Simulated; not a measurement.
# Ba2MnTeO6, a composed functional: a self-consistent calculation at fixed positions

Program: an electronic-structure code (development build), plane waves with its own PAW datasets. The cell matches entry 4003662 of the Crystallography Open Database, at 0.976 times its volume per atom.

## Input

Lengths are in Å, energies in eV and positions fractional. Keys for the starting density, mixing and convergence are left out.

```yaml
crystal:
  lattice:
    - [0.0, 4.07236176, 4.07236176]
    - [4.07236176, 0.0, 4.07236176]
    - [4.07236176, 4.07236176, 0.0]
  atoms:
    - { symbol: Ba, position: [0.25, 0.25, 0.25] }
    - { symbol: Ba, position: [0.75, 0.75, 0.75] }
    - { symbol: Mn, position: [0.0, 0.0, 0.0] }
    - { symbol: Te, position: [0.5, 0.5, 0.5] }
    - { symbol: O, position: [0.73535, 0.26465, 0.26465] }
    - { symbol: O, position: [0.26465, 0.73535, 0.26465] }
    - { symbol: O, position: [0.26465, 0.73535, 0.73535] }
    - { symbol: O, position: [0.73535, 0.26465, 0.73535] }
    - { symbol: O, position: [0.26465, 0.26465, 0.73535] }
    - { symbol: O, position: [0.73535, 0.73535, 0.26465] }
kpoints:
  mp_grid: { grid: [4, 4, 4], shift: [0.0, 0.0, 0.0] }
magnetization:
  spin_polarized: false
scf:
  occupations: { method: fermi_dirac }
  lower_state_search: "off"
hamiltonian:
  pseudopotentials: { kind: paw }
  xc:
    exchange: { pbe: { weight: 1.0, kappa: 1.245, mu: 0.2694 } }
    correlation: pbe
basis:
  ecutwfc: 420
```

## Result

- Free energy: -26406.8115 eV per cell, -2640.6812 eV per atom (its zero depends on the PAW datasets)
- Energy extrapolated to zero smearing: -26406.6402 eV per cell
- Valence electrons: 87
- k-points at the start of the run: 8
- Spin: not polarised

Electrons near each atom are the smooth valence density's integral over a sphere (radii in Å: Ba 1.40, Mn 1.40, Te 1.40, O 0.95). The spheres may overlap, only waves up to 11 Å⁻¹ are summed, and the values aren't ionic charges.

| Atom | Electrons |
|---|---|
| Ba 1 | 7.43 |
| Ba 2 | 7.43 |
| Mn 3 | 14.32 |
| Te 4 | 15.47 |
| O 5 | 5.77 |
| O 6 | 5.77 |
| O 7 | 5.77 |
| O 8 | 5.77 |
| O 9 | 5.77 |
| O 10 | 5.77 |

Long-wave Fourier components of the smooth valence density, as its integral over the cell times exp(-iG·r), in electrons:

| h k l | d, Å | Re | Im |
|---|---|---|---|
| 0 0 1 | 4.702 | -2.58 | 0.00 |
| 0 1 0 | 4.702 | -2.58 | 0.00 |
| 1 0 0 | 4.702 | -2.58 | 0.00 |
| 1 1 1 | 4.702 | -2.58 | 0.00 |
| 0 1 1 | 4.072 | 23.1 | 0.00 |
| 1 0 1 | 4.072 | 23.1 | 0.00 |
| 1 1 0 | 4.072 | 23.1 | 0.00 |
| 0 1 -1 | 2.880 | 16.7 | 0.00 |
| 1 0 -1 | 2.880 | 16.7 | 0.00 |
| 1 1 2 | 2.880 | 16.7 | 0.00 |
| 1 2 1 | 2.880 | 16.7 | 0.00 |
| 1 -1 0 | 2.880 | 16.7 | 0.00 |
| 2 1 1 | 2.880 | 16.7 | 0.00 |
| 0 1 2 | 2.456 | 2.15 | 0.00 |

This state isn't known to be the ground state.
